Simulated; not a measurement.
# SrAs2Ni2O8, BLYP: a self-consistent calculation at fixed positions

Program: an electronic-structure code (development build), plane waves with its own PAW datasets. The cell is a slab in vacuum. It was generated, and needn't be a real material.

## Input

Lengths are in Å, energies in eV and positions fractional. Keys for the starting density, mixing and convergence are left out.

```yaml
crystal:
  lattice:
    - [4.84367, 0.0, 0.0]
    - [-2.252069, -4.304314, 0.0]
    - [0.0, 0.0, 23.65994714]
  atoms:
    - { symbol: Sr, position: [0.149818, 0.835136, 0.47528829] }
    - { symbol: As, position: [0.807284, 0.198176, 0.56556019] }
    - { symbol: As, position: [0.511141, 0.531665, 0.38512219] }
    - { symbol: Ni, position: [0.136838, 0.804846, 0.6402923] }
    - { symbol: Ni, position: [0.485574, 0.494253, 0.64074307] }
    - { symbol: O, position: [0.819057, 0.128358, 0.50037575] }
    - { symbol: O, position: [0.480401, 0.532434, 0.45569731] }
    - { symbol: O, position: [0.477843, 0.157219, 0.59633265] }
    - { symbol: O, position: [0.111298, 0.501831, 0.59636984] }
    - { symbol: O, position: [0.756812, 0.796179, 0.59181402] }
    - { symbol: O, position: [0.811023, 0.542253, 0.3635723] }
    - { symbol: O, position: [0.116411, 0.168789, 0.35925693] }
    - { symbol: O, position: [0.454982, 0.854123, 0.36505606] }
kpoints:
  mp_grid: { grid: [4, 4, 1], shift: [0.5, 0.0, 0.0] }
magnetization:
  spin_polarized: false
scf:
  occupations: { method: fermi_dirac, width: 0.0153 }
  lower_state_search: "off"
hamiltonian:
  pseudopotentials: { kind: paw }
  xc: blyp
efield:
  axis: 3
  dipole_correction: true
  amplitude: -0.089
basis:
  ecutwfc: 420
```

## Result

- Free energy: -29529.7520 eV per cell, -2271.5194 eV per atom (its zero depends on the PAW datasets)
- Energy extrapolated to zero smearing: -29529.7436 eV per cell
- Valence electrons: 124
- k-points at the start of the run: 8
- Spin: not polarised

Electrons near each atom are the smooth valence density's integral over a sphere (radii in Å: Sr 1.40, As 1.40, Ni 1.38, O 0.95). The spheres may overlap, only waves up to 11 Å⁻¹ are summed, and the values aren't ionic charges.

| Atom | Electrons |
|---|---|
| Sr 1 | 7.90 |
| As 2 | 16.66 |
| As 3 | 16.70 |
| Ni 4 | 17.80 |
| Ni 5 | 17.71 |
| O 6 | 5.84 |
| O 7 | 5.77 |
| O 8 | 5.82 |
| O 9 | 5.86 |
| O 10 | 5.64 |
| O 11 | 5.85 |
| O 12 | 5.29 |
| O 13 | 5.49 |

Long-wave Fourier components of the smooth valence density, as its integral over the cell times exp(-iG·r), in electrons:

| h k l | d, Å | Re | Im |
|---|---|---|---|
| 0 0 1 | 23.660 | -95.3 | 17.0 |
| 0 0 2 | 11.830 | 28.3 | -23.8 |
| 0 0 3 | 7.887 | 34.5 | 17.6 |
| 0 0 4 | 5.915 | -57.8 | -4.31 |
| 0 0 5 | 4.732 | 36.5 | -6.83 |
| 0 1 0 | 4.304 | -16.5 | 9.71 |
| 1 0 0 | 4.292 | -12.3 | -1.08 |
| 0 1 1 | 4.235 | 6.73 | -3.51 |
| 0 1 -1 | 4.235 | 13.4 | -5.56 |
| 1 0 1 | 4.223 | 12.5 | 2.24 |
| 1 0 -1 | 4.223 | 3.26 | -7.35 |
| 1 -1 0 | 4.150 | 9.71 | -3.29 |
| 1 -1 1 | 4.087 | 2.17 | -7.48 |
| 1 -1 -1 | 4.087 | -11.7 | 6.56 |

This state isn't known to be the ground state.
